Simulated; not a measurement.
# LaH2, PBE with spin-orbit coupling: a self-consistent calculation at fixed positions

Program: an electronic-structure code (development build), plane waves with its own PAW datasets. The cell is a known structure type with other elements put in, at an estimated volume. It was generated, and needn't be a real material.

## Input

Lengths are in Å, energies in eV and positions fractional. Keys for the starting density, mixing and convergence are left out.

```yaml
crystal:
  lattice:
    - [-2.051656, 2.051656, 2.594382]
    - [2.051656, -2.051656, 2.594382]
    - [2.051656, 2.051656, -2.594382]
  atoms:
    - { symbol: La, position: [0.0, 0.0, 0.0] }
    - { symbol: H, position: [0.75, 0.25, 0.5] }
    - { symbol: H, position: [0.25, 0.75, 0.5] }
kpoints:
  mp_grid: { grid: [6, 6, 6], shift: [0.0, 0.0, 0.0] }
magnetization:
  noncollinear: true
  spin_orbit: true
scf:
  occupations: { method: methfessel_paxton, width: 0.0392 }
hamiltonian:
  pseudopotentials: { kind: paw_fr }
  xc: pbe
basis:
  ecutwfc: 420
```

## Result

- Free energy: -6288.9889 eV per cell, -2096.3296 eV per atom (its zero depends on the PAW datasets)
- Energy extrapolated to zero smearing: -6288.9888 eV per cell
- Valence electrons: 13
- k-points at the start of the run: 216 (the crystal's symmetry wasn't imposed)
- Spin: spinor wavefunctions, with every site's spin moment under 0.01 μB

Electrons near each atom are the smooth valence density's integral over a sphere (radii in Å: La 1.40, H 0.66). The spheres may overlap, only waves up to 11 Å⁻¹ are summed, and the values aren't ionic charges.

| Atom | Electrons |
|---|---|
| La 1 | 8.19 |
| H 2 | 0.67 |
| H 3 | 0.67 |

Long-wave Fourier components of the smooth valence density, as its integral over the cell times exp(-iG·r), in electrons:

| h k l | d, Å | Re | Im |
|---|---|---|---|
| 0 1 0 | 3.219 | 4.44 | 0.00 |
| 0 1 -1 | 3.219 | 4.44 | 0.00 |
| 1 0 0 | 3.219 | 4.44 | 0.00 |
| 1 0 -1 | 3.219 | 4.44 | 0.00 |
| 0 0 1 | 2.901 | 2.30 | 0.00 |
| 1 -1 0 | 2.901 | 2.30 | 0.00 |
| 1 1 -1 | 2.594 | 1.72 | 0.00 |
| 1 -1 1 | 2.052 | 2.63 | 0.00 |
| 1 -1 -1 | 2.052 | 2.63 | 0.00 |
| 0 2 -1 | 1.934 | 2.18 | 0.00 |
| 1 1 0 | 1.934 | 2.18 | 0.00 |
| 1 1 -2 | 1.934 | 2.18 | 0.00 |
| 2 0 -1 | 1.934 | 2.18 | 0.00 |
| 0 1 1 | 1.730 | 0.69 | 0.00 |

This state isn't known to be the ground state.
